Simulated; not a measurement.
# SeO2Er2, PBE: a self-consistent calculation at fixed positions

Program: an electronic-structure code (development build), plane waves with its own PAW datasets. The cell is a known structure type with other elements put in, at an estimated volume. It was generated, and needn't be a real material.

## Input

Lengths are in Å, energies in eV and positions fractional. Keys for the starting density, mixing and convergence are left out.

```yaml
crystal:
  lattice:
    - [1.930015, 3.342883, 0.0]
    - [-1.930015, 3.342883, 0.0]
    - [0.0, 0.0, 6.873337]
  atoms:
    - { symbol: Se, position: [0.0, 0.0, 0.0] }
    - { symbol: O, position: [0.3333, 0.3334, 0.62] }
    - { symbol: O, position: [0.6667, 0.6666, 0.38] }
    - { symbol: Er, position: [0.3333, 0.3334, 0.29] }
    - { symbol: Er, position: [0.6667, 0.6666, 0.71] }
kpoints:
  mp_grid: { grid: [5, 5, 3], shift: [0.0, 0.0, 0.0] }
magnetization:
  spin_polarized: false
scf:
  occupations: { method: fermi_dirac }
  lower_state_search: "off"
hamiltonian:
  pseudopotentials: { kind: paw }
  xc: pbe
basis:
  ecutwfc: 420
```

## Result

- Free energy: -30784.4258 eV per cell, -6156.8852 eV per atom (its zero depends on the PAW datasets)
- Energy extrapolated to zero smearing: -30783.8828 eV per cell
- Valence electrons: 72
- k-points at the start of the run: 24
- Spin: not polarised

Electrons near each atom are the smooth valence density's integral over a sphere (radii in Å: Se 1.40, O 0.95, Er 1.40). The spheres may overlap, only waves up to 11 Å⁻¹ are summed, and the values aren't ionic charges.

| Atom | Electrons |
|---|---|
| Se 1 | 15.09 |
| O 2 | 5.66 |
| O 3 | 5.66 |
| Er 4 | 20.02 |
| Er 5 | 20.02 |

Long-wave Fourier components of the smooth valence density, as its integral over the cell times exp(-iG·r), in electrons:

| h k l | d, Å | Re | Im |
|---|---|---|---|
| 0 0 1 | 6.873 | -3.48 | 0.00 |
| 0 0 2 | 3.437 | -15.1 | 0.00 |
| 0 1 0 | 3.343 | -8.72 | 0.00 |
| 1 0 0 | 3.343 | -8.70 | 0.00 |
| 1 1 0 | 3.343 | -8.70 | 0.00 |
| 0 1 1 | 3.006 | -1.05 | 0.00 |
| 0 1 -1 | 3.006 | 36.8 | 0.00 |
| 1 0 1 | 3.006 | -1.06 | 0.00 |
| 1 0 -1 | 3.006 | 36.8 | 0.00 |
| 1 1 1 | 3.006 | 36.8 | 0.00 |
| 1 1 -1 | 3.006 | -1.06 | 0.00 |
| 0 1 2 | 2.396 | 23.4 | 0.00 |
| 0 1 -2 | 2.396 | 16.0 | 0.00 |
| 1 0 2 | 2.396 | 23.4 | 0.00 |

This state isn't known to be the ground state.
